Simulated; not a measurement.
# Eu4Ga4Re4, PBE: a self-consistent calculation at fixed positions

Program: an electronic-structure code (development build), plane waves with its own PAW datasets. The cell is a known structure type with other elements put in, then strained and with its atoms displaced. It was generated, and needn't be a real material.

## Input

Lengths are in Å, energies in eV and positions fractional. Keys for the starting density, mixing and convergence are left out.

```yaml
crystal:
  lattice:
    - [2.142088, 3.711609, -0.003146]
    - [-2.14606, 3.713902, 0.002944]
    - [-0.025765, -0.000495, 18.139584]
  atoms:
    - { symbol: Eu, position: [0.049336, 0.931514, 0.993332] }
    - { symbol: Eu, position: [0.985298, 0.009084, 0.491611] }
    - { symbol: Eu, position: [0.952386, 0.085678, 0.248244] }
    - { symbol: Eu, position: [0.93187, 0.042064, 0.749228] }
    - { symbol: Ga, position: [0.634144, 0.6924, 0.155919] }
    - { symbol: Ga, position: [0.364412, 0.299411, 0.65245] }
    - { symbol: Ga, position: [0.716786, 0.643269, 0.356958] }
    - { symbol: Ga, position: [0.300942, 0.327803, 0.867849] }
    - { symbol: Re, position: [0.298199, 0.330332, 0.102831] }
    - { symbol: Re, position: [0.722755, 0.629731, 0.603802] }
    - { symbol: Re, position: [0.315133, 0.31233, 0.390088] }
    - { symbol: Re, position: [0.593729, 0.664417, 0.890632] }
kpoints:
  mp_grid: { grid: [5, 5, 1], shift: [0.0, 0.0, 0.0] }
magnetization:
  spin_polarized: false
scf:
  occupations: { method: fermi_dirac }
  lower_state_search: "off"
hamiltonian:
  pseudopotentials: { kind: paw }
  xc: pbe
basis:
  ecutwfc: 420
```

## Result

- Free energy: -93638.1082 eV per cell, -7803.1757 eV per atom (its zero depends on the PAW datasets)
- Energy extrapolated to zero smearing: -93636.4854 eV per cell
- Valence electrons: 180
- k-points at the start of the run: 13
- Spin: not polarised

Electrons near each atom are the smooth valence density's integral over a sphere (radii in Å: Eu 1.40, Ga 1.40, Re 1.40). The spheres may overlap, only waves up to 11 Å⁻¹ are summed, and the values aren't ionic charges.

| Atom | Electrons |
|---|---|
| Eu 1 | 14.81 |
| Eu 2 | 14.75 |
| Eu 3 | 14.72 |
| Eu 4 | 14.70 |
| Ga 5 | 12.21 |
| Ga 6 | 12.22 |
| Ga 7 | 12.40 |
| Ga 8 | 12.39 |
| Re 9 | 13.38 |
| Re 10 | 13.39 |
| Re 11 | 13.56 |
| Re 12 | 13.62 |

Long-wave Fourier components of the smooth valence density, as its integral over the cell times exp(-iG·r), in electrons:

| h k l | d, Å | Re | Im |
|---|---|---|---|
| 0 0 1 | 18.140 | 0.64 | -0.88 |
| 0 0 2 | 9.070 | 0.02 | 4.28 |
| 0 0 3 | 6.046 | 1.22 | 2.32 |
| 0 0 4 | 4.535 | -26.7 | 10.3 |
| 0 1 0 | 3.715 | 3.99 | -8.04 |
| 1 1 0 | 3.713 | 1.11 | -3.52 |
| 1 0 0 | 3.712 | 7.65 | 2.51 |
| 0 1 1 | 3.641 | 4.53 | 7.04 |
| 1 0 -1 | 3.638 | -10.7 | -9.22 |
| 0 1 -1 | 3.638 | -4.30 | 5.34 |
| 1 1 -1 | 3.637 | 14.4 | -4.67 |
| 1 1 1 | 3.637 | -6.52 | 3.73 |
| 1 0 1 | 3.635 | -0.52 | -15.7 |
| 0 0 5 | 3.628 | -1.69 | 0.43 |

This state isn't known to be the ground state.
